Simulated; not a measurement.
# SH2, HSE06: a self-consistent calculation at fixed positions

Program: an electronic-structure code (development build), plane waves with its own PAW datasets. The cell is a known structure type with other elements put in, then strained and with its atoms displaced. It was generated, and needn't be a real material.

## Input

Lengths are in Å, energies in eV and positions fractional. Keys for the starting density, mixing and convergence are left out.

```yaml
crystal:
  lattice:
    - [0.006498, 2.818415, 2.848085]
    - [2.77451, 0.018013, 2.836569]
    - [2.822071, 2.85446, -0.029547]
  atoms:
    - { symbol: S, position: [0.980058, 0.005722, 0.035326] }
    - { symbol: H, position: [0.195602, 0.345934, 0.225762] }
    - { symbol: H, position: [0.835113, 0.777944, 0.705422] }
kpoints:
  mp_grid: { grid: [3, 3, 3], shift: [0, 0, 0] }
magnetization:
  spin_polarized: false
scf:
  occupations: { method: fermi_dirac }
hamiltonian:
  pseudopotentials: { kind: paw }
  xc: hse06
basis:
  ecutwfc: 420
```

## Result

The hybrid ran on the mesh above. Its free energy and density were then corrected to a 6×6×5 mesh, by adding the change that a PBE run showed between the two meshes.

- Free energy: -929.9522 eV per cell, -309.9841 eV per atom (its zero depends on the PAW datasets)
- Valence electrons: 8
- k-points at the start of the run: 14
- Spin: not polarised

Electrons near each atom are the smooth valence density's integral over a sphere (radii in Å: S 1.32, H 0.66). The spheres may overlap, only waves up to 11 Å⁻¹ are summed, and the values aren't ionic charges.

| Atom | Electrons |
|---|---|
| S 1 | 4.89 |
| H 2 | 0.37 |
| H 3 | 0.36 |

Long-wave Fourier components of the smooth valence density, as the integral over the cell of the density times exp(-iG·r), in electrons:

| h k l | d, Å | Re | Im |
|---|---|---|---|
| 0 0 1 | 3.307 | 2.81 | -0.70 |
| 1 1 1 | 3.262 | 2.69 | -0.33 |
| 1 0 0 | 3.251 | 3.22 | 0.30 |
| 0 1 0 | 3.233 | 2.66 | 0.02 |
| 1 1 0 | 2.857 | 1.48 | 0.72 |
| 1 0 1 | 2.827 | 1.39 | -0.40 |
| 0 1 1 | 2.794 | 1.30 | -0.40 |
| 0 1 -1 | 2.016 | 1.21 | -0.25 |
| 1 0 -1 | 2.012 | 1.13 | 0.05 |
| 1 1 2 | 2.007 | 1.24 | -0.24 |
| 2 1 1 | 2.003 | 1.07 | -0.18 |
| 1 2 1 | 1.983 | 1.09 | -0.52 |
| 1 -1 0 | 1.969 | 1.03 | 0.28 |
| 1 1 -1 | 1.730 | 0.36 | -0.03 |

This state isn't known to be the ground state.
